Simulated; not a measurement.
# TlNb, r2SCAN: a self-consistent calculation at fixed positions

Program: an electronic-structure code (development build), plane waves with its own PAW datasets. The system is an isolated atom, molecule or cluster in a periodic box.

## Input

Lengths are in Å, energies in eV and positions fractional. Keys for the starting density, mixing and convergence are left out.

```yaml
crystal:
  lattice:
    - [8.615021, 0.0, 0.0]
    - [0.0, 8.539598, 0.0]
    - [0.0, 0.0, 11.981794]
  atoms:
    - { symbol: Tl, position: [0.472055636, 0.505592105, 0.333853032], spin: 1.0 }
    - { symbol: Nb, position: [0.527944364, 0.494407895, 0.666146968], spin: 5.0 }
kpoints:
  mp_grid: { grid: [1, 1, 1], shift: [0.0, 0.0, 0.0] }
magnetization:
  spin_polarized: true
scf:
  occupations: { method: fermi_dirac, width: 0.0373 }
hamiltonian:
  pseudopotentials: { kind: paw }
  xc: r2scan
basis:
  ecutwfc: 500
```

## Result

- Free energy: -16014.3640 eV per cell, -8007.1820 eV per atom (its zero depends on the PAW datasets)
- Energy extrapolated to zero smearing: -16014.3639 eV per cell
- Valence electrons: 26
- k-points at the start of the run: 1
- Spin: collinear
- Total spin moment of the cell: about 4.0 μB

Electrons near each atom are the smooth valence density's integral over a sphere (radii in Å: Tl 1.40, Nb 1.40). The spheres may overlap, only waves up to 11 Å⁻¹ are summed, and the values aren't ionic charges. The spin moments are the program's own, from other spheres that don't overlap.

| Atom | Electrons | Spin moment, μB |
|---|---|---|
| Tl 1 | 11.13 | -0.32 |
| Nb 2 | 11.08 | 3.79 |

Long-wave Fourier components of the smooth valence density, as its integral over the cell times exp(-iG·r), in electrons:

| h k l | d, Å | Re | Im |
|---|---|---|---|
| 0 0 1 | 11.982 | -12.5 | 0.24 |
| 1 0 0 | 8.615 | -23.3 | -0.01 |
| 0 1 0 | 8.540 | -23.6 | 0.00 |
| 1 0 1 | 6.995 | 7.86 | -0.09 |
| 1 0 -1 | 6.995 | 14.6 | 0.00 |
| 0 1 1 | 6.954 | 12.1 | -0.01 |
| 0 1 -1 | 6.954 | 10.7 | 0.04 |
| 1 1 0 | 6.065 | 21.5 | 0.03 |
| 1 -1 0 | 6.065 | 21.2 | 0.04 |
| 0 0 2 | 5.991 | -10.4 | -0.37 |
| 1 1 1 | 5.411 | -7.89 | -0.06 |
| 1 1 -1 | 5.411 | -12.9 | 0.12 |
| 1 -1 1 | 5.411 | -6.52 | -0.05 |
| 1 -1 -1 | 5.411 | -14.0 | 0.13 |

This state isn't known to be the ground state.
